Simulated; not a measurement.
# Li6P2, PBEsol: a self-consistent calculation at fixed positions

Program: an electronic-structure code (development build), plane waves with its own PAW datasets. The cell matches entry 2212780 of the Crystallography Open Database, at 0.998 times its volume per atom.

## Input

Lengths are in Å, energies in eV and positions fractional. Keys for the starting density, mixing and convergence are left out.

```yaml
crystal:
  lattice:
    - [4.225942, 0.0, 0.0]
    - [-2.112971, 3.659779, 0.0]
    - [0.0, 0.0, 7.551851]
  atoms:
    - { symbol: Li, position: [0.0, 0.0, 0.25] }
    - { symbol: Li, position: [0.0, 0.0, 0.75] }
    - { symbol: Li, position: [0.3333, 0.6667, 0.5839] }
    - { symbol: Li, position: [0.6666, 0.3333, 0.0839] }
    - { symbol: Li, position: [0.3333, 0.6667, 0.9161] }
    - { symbol: Li, position: [0.6667, 0.3334, 0.4161] }
    - { symbol: P, position: [0.3333, 0.6667, 0.25] }
    - { symbol: P, position: [0.6666, 0.3333, 0.75] }
kpoints:
  mp_grid: { grid: [5, 5, 3], shift: [0.0, 0.0, 0.5] }
magnetization:
  spin_polarized: false
scf:
  occupations: { method: fermi_dirac, width: 0.0609 }
  lower_state_search: "off"
hamiltonian:
  pseudopotentials: { kind: paw }
  xc: pbesol
basis:
  ecutwfc: 420
```

## Result

- Free energy: -2703.7167 eV per cell, -337.9646 eV per atom (its zero depends on the PAW datasets)
- Energy extrapolated to zero smearing: -2703.7167 eV per cell
- Valence electrons: 28
- k-points at the start of the run: 38
- Spin: not polarised

Electrons near each atom are the smooth valence density's integral over a sphere (radii in Å: Li 1.40, P 1.39). The spheres may overlap, only waves up to 11 Å⁻¹ are summed, and the values aren't ionic charges.

| Atom | Electrons |
|---|---|
| Li 1 | 2.98 |
| Li 2 | 2.98 |
| Li 3 | 2.79 |
| Li 4 | 2.79 |
| Li 5 | 2.79 |
| Li 6 | 2.79 |
| P 7 | 4.51 |
| P 8 | 4.51 |

Long-wave Fourier components of the smooth valence density, as its integral over the cell times exp(-iG·r), in electrons:

| h k l | d, Å | Re | Im |
|---|---|---|---|
| 0 0 2 | 3.776 | -5.75 | 0.00 |
| 0 1 0 | 3.660 | -2.70 | 0.00 |
| 1 0 0 | 3.660 | -2.71 | 0.00 |
| 1 -1 0 | 3.660 | -2.71 | 0.00 |
| 0 1 1 | 3.293 | 0.46 | 0.00 |
| 0 1 -1 | 3.293 | -0.46 | 0.00 |
| 1 0 1 | 3.293 | -0.46 | 0.00 |
| 1 0 -1 | 3.293 | 0.46 | 0.00 |
| 1 -1 1 | 3.293 | 0.46 | 0.00 |
| 1 -1 -1 | 3.293 | -0.46 | 0.00 |
| 0 1 2 | 2.628 | -3.98 | 0.00 |
| 0 1 -2 | 2.628 | -3.98 | 0.00 |
| 1 0 2 | 2.628 | -3.98 | 0.00 |
| 1 0 -2 | 2.628 | -3.98 | 0.00 |

This state isn't known to be the ground state.
